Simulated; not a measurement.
# Cs2Hg2F6, r2SCAN: a self-consistent calculation at fixed positions

Program: an electronic-structure code (development build), plane waves with its own PAW datasets. The cell is strained, with displaced atoms. It was generated, and needn't be a real material.

## Input

Lengths are in Å, energies in eV and positions fractional. Keys for the starting density, mixing and convergence are left out.

```yaml
crystal:
  lattice:
    - [4.585348, -0.082235, -4.568959]
    - [-0.012423, 4.67837, 0.069811]
    - [4.617934, 0.057388, 4.601545]
  atoms:
    - { symbol: Cs, position: [0.99905, 0.013728, 0.998109] }
    - { symbol: Cs, position: [0.497522, 0.998099, 0.498418] }
    - { symbol: Hg, position: [0.000176, 0.492168, 0.48867] }
    - { symbol: Hg, position: [0.503731, 0.504357, 0.992626] }
    - { symbol: F, position: [0.254171, 0.503978, 0.757901] }
    - { symbol: F, position: [0.747533, 0.502749, 0.2621] }
    - { symbol: F, position: [0.00404, 0.995462, 0.50548] }
    - { symbol: F, position: [0.506181, 0.010015, 0.005758] }
    - { symbol: F, position: [0.257619, 0.499105, 0.248134] }
    - { symbol: F, position: [0.751478, 0.48048, 0.747759] }
kpoints:
  mp_grid: { grid: [3, 4, 3], shift: [0.0, 0.0, 0.5] }
magnetization:
  spin_polarized: false
scf:
  occupations: { method: fermi_dirac }
  lower_state_search: "off"
hamiltonian:
  pseudopotentials: { kind: paw }
  xc: r2scan
basis:
  ecutwfc: 500
```

## Result

- Free energy: -43890.5493 eV per cell, -4389.0549 eV per atom (its zero depends on the PAW datasets)
- Energy extrapolated to zero smearing: -43890.5492 eV per cell
- Valence electrons: 100
- k-points at the start of the run: 19
- Spin: not polarised

Electrons near each atom are the smooth valence density's integral over a sphere (radii in Å: Cs 1.40, Hg 1.40, F 0.96). The spheres may overlap, only waves up to 11 Å⁻¹ are summed, and the values aren't ionic charges.

| Atom | Electrons |
|---|---|
| Cs 1 | 6.68 |
| Cs 2 | 6.68 |
| Hg 3 | 18.34 |
| Hg 4 | 18.35 |
| F 5 | 6.68 |
| F 6 | 6.69 |
| F 7 | 6.68 |
| F 8 | 6.68 |
| F 9 | 6.69 |
| F 10 | 6.68 |

Long-wave Fourier components of the smooth valence density, as the integral over the cell of the density times exp(-iG·r), in electrons:

| h k l | d, Å | Re | Im |
|---|---|---|---|
| 0 0 1 | 6.518 | -0.17 | -0.42 |
| 1 0 0 | 6.471 | -0.55 | 0.42 |
| 0 1 0 | 4.677 | -33.9 | -1.53 |
| 1 0 1 | 4.601 | -33.9 | -1.04 |
| 1 0 -1 | 4.584 | -33.8 | 0.94 |
| 1 -1 0 | 3.837 | -0.29 | 0.76 |
| 0 1 1 | 3.832 | 0.70 | 0.52 |
| 0 1 -1 | 3.769 | -0.47 | -0.25 |
| 1 1 0 | 3.746 | 1.26 | -1.22 |
| 1 -1 -1 | 3.324 | 22.4 | -0.03 |
| 1 -1 1 | 3.289 | 22.1 | 1.56 |
| 1 1 1 | 3.271 | 22.0 | 3.97 |
| 0 0 2 | 3.259 | 21.9 | 3.59 |
| 2 0 0 | 3.236 | 21.8 | -0.47 |

This state isn't known to be the ground state.
